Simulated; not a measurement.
# Ag2Ga2S4, PBE0: a self-consistent calculation at fixed positions

Program: an electronic-structure code (development build), plane waves with its own PAW datasets. The cell matches entry 9009931 of the Crystallography Open Database, at 1.013 times its volume per atom.

## Input

Lengths are in Å, energies in eV and positions fractional. Keys for the starting density, mixing and convergence are left out.

```yaml
crystal:
  lattice:
    - [0.0, 5.779122, 0.0]
    - [5.779122, 0.0, 0.0]
    - [2.889561, 2.889561, -5.169974]
  atoms:
    - { symbol: Ag, position: [0.0, 0.0, 0.0] }
    - { symbol: Ag, position: [0.75, 0.25, 0.5] }
    - { symbol: Ga, position: [0.5, 0.5, 0.0] }
    - { symbol: Ga, position: [0.25, 0.75, 0.5] }
    - { symbol: S, position: [0.375, 0.429, 0.75] }
    - { symbol: S, position: [0.571, 0.125, 0.25] }
    - { symbol: S, position: [0.875, 0.821, 0.75] }
    - { symbol: S, position: [0.179, 0.625, 0.25] }
kpoints:
  mp_grid: { grid: [2, 2, 2], shift: [0, 0, 0] }
magnetization:
  spin_polarized: false
scf:
  occupations: { method: fermi_dirac, width: 0.0209 }
hamiltonian:
  pseudopotentials: { kind: paw }
  xc: pbe0
basis:
  ecutwfc: 420
```

## Result

The hybrid ran on the mesh above. Its free energy and density were then corrected to a 4×4×4 mesh, by adding the change that a PBE run showed between the two meshes.

- Free energy: -26369.2754 eV per cell, -3296.1594 eV per atom (its zero depends on the PAW datasets)
- Valence electrons: 88
- k-points at the start of the run: 4
- Spin: not polarised

Electrons near each atom are the smooth valence density's integral over a sphere (radii in Å: Ag 1.40, Ga 1.40, S 1.32). The spheres may overlap, only waves up to 11 Å⁻¹ are summed, and the values aren't ionic charges.

| Atom | Electrons |
|---|---|
| Ag 1 | 18.00 |
| Ag 2 | 18.00 |
| Ga 3 | 12.43 |
| Ga 4 | 12.43 |
| S 5 | 5.47 |
| S 6 | 5.47 |
| S 7 | 5.47 |
| S 8 | 5.47 |

Long-wave Fourier components of the smooth valence density, as its integral over the cell times exp(-iG·r), in electrons:

| h k l | d, Å | Re | Im |
|---|---|---|---|
| 0 1 0 | 5.045 | 3.07 | -3.07 |
| 0 1 1 | 5.045 | 3.07 | 3.07 |
| 1 0 0 | 5.045 | 3.07 | 3.07 |
| 1 0 1 | 5.045 | 3.07 | -3.07 |
| 1 1 0 | 3.206 | 45.1 | 11.1 |
| 1 1 2 | 3.206 | 45.1 | -11.1 |
| 1 -1 1 | 3.206 | 45.1 | 11.1 |
| 1 -1 -1 | 3.206 | 45.1 | -11.1 |
| 0 1 2 | 2.960 | 4.91 | -4.91 |
| 0 1 -1 | 2.960 | 4.91 | 4.91 |
| 1 0 2 | 2.960 | 4.91 | 4.91 |
| 1 0 -1 | 2.960 | 4.91 | -4.91 |
| 0 2 1 | 2.890 | 33.6 | 0.00 |
| 2 0 1 | 2.890 | 33.6 | 0.00 |

This state isn't known to be the ground state.
